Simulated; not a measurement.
# ScGa2, PBE: a self-consistent calculation at fixed positions

Program: an electronic-structure code (development build), plane waves with its own PAW datasets. The cell is a known structure type with other elements put in, then strained and with its atoms displaced. It was generated, and needn't be a real material.

## Input

Lengths are in Å, energies in eV and positions fractional. Keys for the starting density, mixing and convergence are left out.

```yaml
crystal:
  lattice:
    - [4.029284, 0.014131, 0.020368]
    - [-2.002404, 3.465163, 0.03753]
    - [0.019953, 0.053973, 3.851153]
  atoms:
    - { symbol: Sc, position: [0.010539, 0.017046, 0.990009] }
    - { symbol: Ga, position: [0.350212, 0.678261, 0.504875] }
    - { symbol: Ga, position: [0.642421, 0.288281, 0.484804] }
kpoints:
  mp_grid: { grid: [5, 5, 5], shift: [0.5, 0.5, 0.0] }
magnetization:
  spin_polarized: false
scf:
  occupations: { method: fermi_dirac }
  lower_state_search: "off"
hamiltonian:
  pseudopotentials: { kind: paw }
  xc: pbe
basis:
  ecutwfc: 420
```

## Result

- Free energy: -9702.8546 eV per cell, -3234.2849 eV per atom (its zero depends on the PAW datasets)
- Energy extrapolated to zero smearing: -9702.8236 eV per cell
- Valence electrons: 37
- k-points at the start of the run: 63
- Spin: not polarised

Electrons near each atom are the smooth valence density's integral over a sphere (radii in Å: Sc 1.40, Ga 1.40). The spheres may overlap, only waves up to 11 Å⁻¹ are summed, and the values aren't ionic charges.

| Atom | Electrons |
|---|---|
| Sc 1 | 9.44 |
| Ga 2 | 12.52 |
| Ga 3 | 12.53 |

Long-wave Fourier components of the smooth valence density, as its integral over the cell times exp(-iG·r), in electrons:

| h k l | d, Å | Re | Im |
|---|---|---|---|
| 0 0 1 | 3.850 | -12.9 | -0.18 |
| 1 0 0 | 3.495 | -4.92 | -0.75 |
| 1 -1 0 | 3.474 | -3.58 | 1.17 |
| 0 1 0 | 3.471 | 0.40 | -1.47 |
| 1 0 1 | 2.618 | 16.5 | 0.59 |
| 0 1 1 | 2.614 | 10.1 | 0.39 |
| 1 -1 -1 | 2.586 | 15.3 | -1.25 |
| 1 -1 1 | 2.573 | 13.5 | 0.16 |
| 1 0 -1 | 2.559 | 14.6 | -0.78 |
| 0 1 -1 | 2.543 | 11.8 | -0.43 |
| 2 -1 0 | 2.014 | 17.9 | -0.92 |
| 1 1 0 | 2.013 | 17.1 | 0.97 |
| 1 -2 0 | 2.001 | 17.2 | -1.88 |
| 0 0 2 | 1.925 | 17.1 | 1.34 |

This state isn't known to be the ground state.
